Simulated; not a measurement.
# Mg2Br4, PBE: a self-consistent calculation at fixed positions

Program: an electronic-structure code (development build), plane waves with its own PAW datasets. The cell is strained, with displaced atoms. It was generated, and needn't be a real material.

## Input

Lengths are in Å, energies in eV and positions fractional. Keys for the starting density, mixing and convergence are left out.

```yaml
crystal:
  lattice:
    - [5.845022, 3.405153, -0.028542]
    - [-1.967438, 3.438231, -0.01908]
    - [3.898457, -0.057226, 6.412041]
  atoms:
    - { symbol: Mg, position: [0.926257, 0.924783, 0.97721] }
    - { symbol: Mg, position: [0.517961, 0.591059, 0.00906] }
    - { symbol: Br, position: [0.063257, 0.571106, 0.238865] }
    - { symbol: Br, position: [0.504984, 0.256036, 0.270176] }
    - { symbol: Br, position: [0.470194, 0.816872, 0.731037] }
    - { symbol: Br, position: [0.934797, 0.498129, 0.719642] }
kpoints:
  mp_grid: { grid: [3, 5, 3], shift: [0.0, 0.5, 0.5] }
magnetization:
  spin_polarized: false
scf:
  occupations: { method: fermi_dirac }
  lower_state_search: "off"
hamiltonian:
  pseudopotentials: { kind: paw }
  xc: pbe
basis:
  ecutwfc: 420
```

## Result

- Free energy: -14987.0259 eV per cell, -2497.8376 eV per atom (its zero depends on the PAW datasets)
- Energy extrapolated to zero smearing: -14987.0259 eV per cell
- Valence electrons: 48
- k-points at the start of the run: 23
- Spin: not polarised

Electrons near each atom are the smooth valence density's integral over a sphere (radii in Å: Mg 1.40, Br 1.40). The spheres may overlap, only waves up to 11 Å⁻¹ are summed, and the values aren't ionic charges.

| Atom | Electrons |
|---|---|
| Mg 1 | 8.99 |
| Mg 2 | 8.85 |
| Br 3 | 6.05 |
| Br 4 | 6.08 |
| Br 5 | 6.08 |
| Br 6 | 6.19 |

Long-wave Fourier components of the smooth valence density, as its integral over the cell times exp(-iG·r), in electrons:

| h k l | d, Å | Re | Im |
|---|---|---|---|
| 0 0 1 | 6.416 | 15.5 | 0.71 |
| 1 0 0 | 6.005 | -1.74 | 4.03 |
| 1 0 1 | 5.963 | -3.85 | 5.67 |
| 0 1 -1 | 3.795 | 6.79 | 5.05 |
| 0 1 0 | 3.775 | -5.78 | 9.13 |
| 1 0 -1 | 3.629 | 2.25 | 2.51 |
| 1 0 2 | 3.602 | -1.21 | 5.74 |
| 1 1 0 | 3.430 | 3.82 | 2.61 |
| 1 -1 1 | 3.407 | 9.46 | 2.57 |
| 2 0 1 | 3.382 | 2.94 | 3.33 |
| 0 0 2 | 3.208 | 1.51 | -0.35 |
| 1 1 -1 | 3.041 | 1.84 | 2.92 |
| 1 -1 2 | 3.014 | 21.1 | 7.76 |
| 1 1 1 | 3.009 | 17.7 | 0.18 |

This state isn't known to be the ground state.
